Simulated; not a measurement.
# Ba3Bi3Na3, LDA: a self-consistent calculation at fixed positions

Program: an electronic-structure code (development build), plane waves with its own PAW datasets. The cell matches entry 1535327 of the Crystallography Open Database, at 0.988 times its volume per atom.

## Input

Lengths are in Å, energies in eV and positions fractional. Keys for the starting density, mixing and convergence are left out.

```yaml
crystal:
  lattice:
    - [4.278207, 7.410067, 0.0]
    - [-4.278207, 7.410067, 0.0]
    - [0.0, 0.0, 5.070504]
  atoms:
    - { symbol: Ba, position: [0.4195, 0.5805, 0.0] }
    - { symbol: Ba, position: [0.5805, 0.0, 0.0] }
    - { symbol: Ba, position: [0.0, 0.4195, 0.0] }
    - { symbol: Bi, position: [0.0, 0.0, 0.0] }
    - { symbol: Na, position: [0.241, 0.0, 0.5] }
    - { symbol: Na, position: [0.0, 0.759, 0.5] }
    - { symbol: Na, position: [0.759, 0.241, 0.5] }
    - { symbol: Bi, position: [0.6667, 0.6666, 0.5] }
    - { symbol: Bi, position: [0.3333, 0.3334, 0.5] }
kpoints:
  mp_grid: { grid: [3, 3, 4], shift: [0.0, 0.0, 0.5] }
magnetization:
  spin_polarized: false
scf:
  occupations: { method: fermi_dirac }
  lower_state_search: "off"
hamiltonian:
  pseudopotentials: { kind: paw }
  xc: lda
basis:
  ecutwfc: 420
```

## Result

- Free energy: -58003.6657 eV per cell, -6444.8517 eV per atom (its zero depends on the PAW datasets)
- Energy extrapolated to zero smearing: -58003.6646 eV per cell
- Valence electrons: 102
- k-points at the start of the run: 8
- Spin: not polarised

Electrons near each atom are the smooth valence density's integral over a sphere (radii in Å: Ba 1.40, Bi 1.40, Na 1.40). The spheres may overlap, only waves up to 11 Å⁻¹ are summed, and the values aren't ionic charges.

| Atom | Electrons |
|---|---|
| Ba 1 | 7.35 |
| Ba 2 | 7.35 |
| Ba 3 | 7.35 |
| Bi 4 | 12.97 |
| Na 5 | 8.29 |
| Na 6 | 8.29 |
| Na 7 | 8.29 |
| Bi 8 | 12.99 |
| Bi 9 | 12.99 |

Long-wave Fourier components of the smooth valence density, as its integral over the cell times exp(-iG·r), in electrons:

| h k l | d, Å | Re | Im |
|---|---|---|---|
| 0 1 0 | 7.410 | 3.23 | 0.00 |
| 1 0 0 | 7.410 | 3.25 | 0.00 |
| 1 1 0 | 7.410 | 3.25 | 0.00 |
| 0 0 1 | 5.071 | -16.0 | 0.00 |
| 1 -1 0 | 4.278 | 19.2 | -4.00 |
| 1 2 0 | 4.278 | 19.2 | -4.00 |
| 2 1 0 | 4.278 | 19.2 | 4.00 |
| 0 1 1 | 4.185 | 8.97 | 0.00 |
| 0 1 -1 | 4.185 | 8.97 | 0.00 |
| 1 0 1 | 4.185 | 8.96 | 0.00 |
| 1 0 -1 | 4.185 | 8.96 | 0.00 |
| 1 1 1 | 4.185 | 8.96 | 0.00 |
| 1 1 -1 | 4.185 | 8.96 | 0.00 |
| 0 2 0 | 3.705 | 2.64 | 0.00 |

This state isn't known to be the ground state.
